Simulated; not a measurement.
# Pb4O2F2Cl2Bi, r2SCAN: a self-consistent calculation at fixed positions

Program: an electronic-structure code (development build), plane waves with its own PAW datasets. The cell is a crystal's, with a point defect. It was generated, and needn't be a real material.

## Input

Lengths are in Å, energies in eV and positions fractional. Keys for the starting density, mixing and convergence are left out.

```yaml
crystal:
  lattice:
    - [-6.169173, -0.125256, 0.068451]
    - [-0.125361, -6.019887, -0.052399]
    - [-0.012331, 3.067316, 6.497176]
  atoms:
    - { symbol: Pb, position: [0.776274, 0.882032, 0.285266] }
    - { symbol: Pb, position: [0.224675, 0.37475, 0.299119] }
    - { symbol: Pb, position: [0.774821, 0.606487, 0.700587] }
    - { symbol: Pb, position: [0.228142, 0.105044, 0.721291] }
    - { symbol: O, position: [0.995113, 0.260741, 0.508591] }
    - { symbol: O, position: [0.983636, 0.775181, 0.509976] }
    - { symbol: F, position: [0.492509, 0.24404, 0.505871] }
    - { symbol: F, position: [0.491054, 0.765127, 0.501631] }
    - { symbol: Cl, position: [0.784071, 0.245093, 0.013112] }
    - { symbol: Cl, position: [0.222403, 0.741729, 0.985447] }
    - { symbol: Bi, position: [0.311945, 0.961548, 0.301144] }
kpoints:
  mp_grid: { grid: [3, 4, 3], shift: [0.5, 0.0, 0.5] }
magnetization:
  spin_polarized: false
scf:
  occupations: { method: fermi_dirac }
  lower_state_search: "off"
hamiltonian:
  pseudopotentials: { kind: paw }
  xc: r2scan
basis:
  ecutwfc: 500
```

## Result

- Free energy: -65015.4566 eV per cell, -5910.4961 eV per atom (its zero depends on the PAW datasets)
- Energy extrapolated to zero smearing: -65015.4125 eV per cell
- Valence electrons: 111
- k-points at the start of the run: 19
- Spin: not polarised

Electrons near each atom are the smooth valence density's integral over a sphere (radii in Å: Pb 1.40, O 0.95, F 0.96, Cl 1.28, Bi 1.40). The spheres may overlap, only waves up to 11 Å⁻¹ are summed, and the values aren't ionic charges.

| Atom | Electrons |
|---|---|
| Pb 1 | 11.89 |
| Pb 2 | 12.03 |
| Pb 3 | 11.81 |
| Pb 4 | 11.85 |
| O 5 | 5.60 |
| O 6 | 5.56 |
| F 7 | 6.79 |
| F 8 | 6.71 |
| Cl 9 | 6.16 |
| Cl 10 | 6.48 |
| Bi 11 | 13.46 |

Long-wave Fourier components of the smooth valence density, as its integral over the cell times exp(-iG·r), in electrons:

| h k l | d, Å | Re | Im |
|---|---|---|---|
| 0 0 1 | 6.469 | -28.6 | -11.0 |
| 1 0 0 | 6.164 | 2.82 | -11.5 |
| 0 1 -1 | 5.493 | -5.34 | 10.1 |
| 0 1 0 | 5.417 | 13.3 | 2.46 |
| 1 0 1 | 4.515 | -4.77 | 6.78 |
| 1 0 -1 | 4.412 | 11.7 | -1.11 |
| 1 1 0 | 4.167 | -17.6 | -11.3 |
| 1 1 -1 | 4.159 | -0.42 | 0.91 |
| 1 -1 1 | 4.045 | 6.52 | 7.48 |
| 1 -1 0 | 3.977 | 8.95 | -8.75 |
| 0 1 -2 | 3.536 | -6.88 | -7.45 |
| 0 1 1 | 3.475 | -1.43 | -9.45 |
| 0 0 2 | 3.235 | -6.33 | 4.17 |
| 1 1 1 | 3.084 | 27.3 | 4.90 |

This state isn't known to be the ground state.
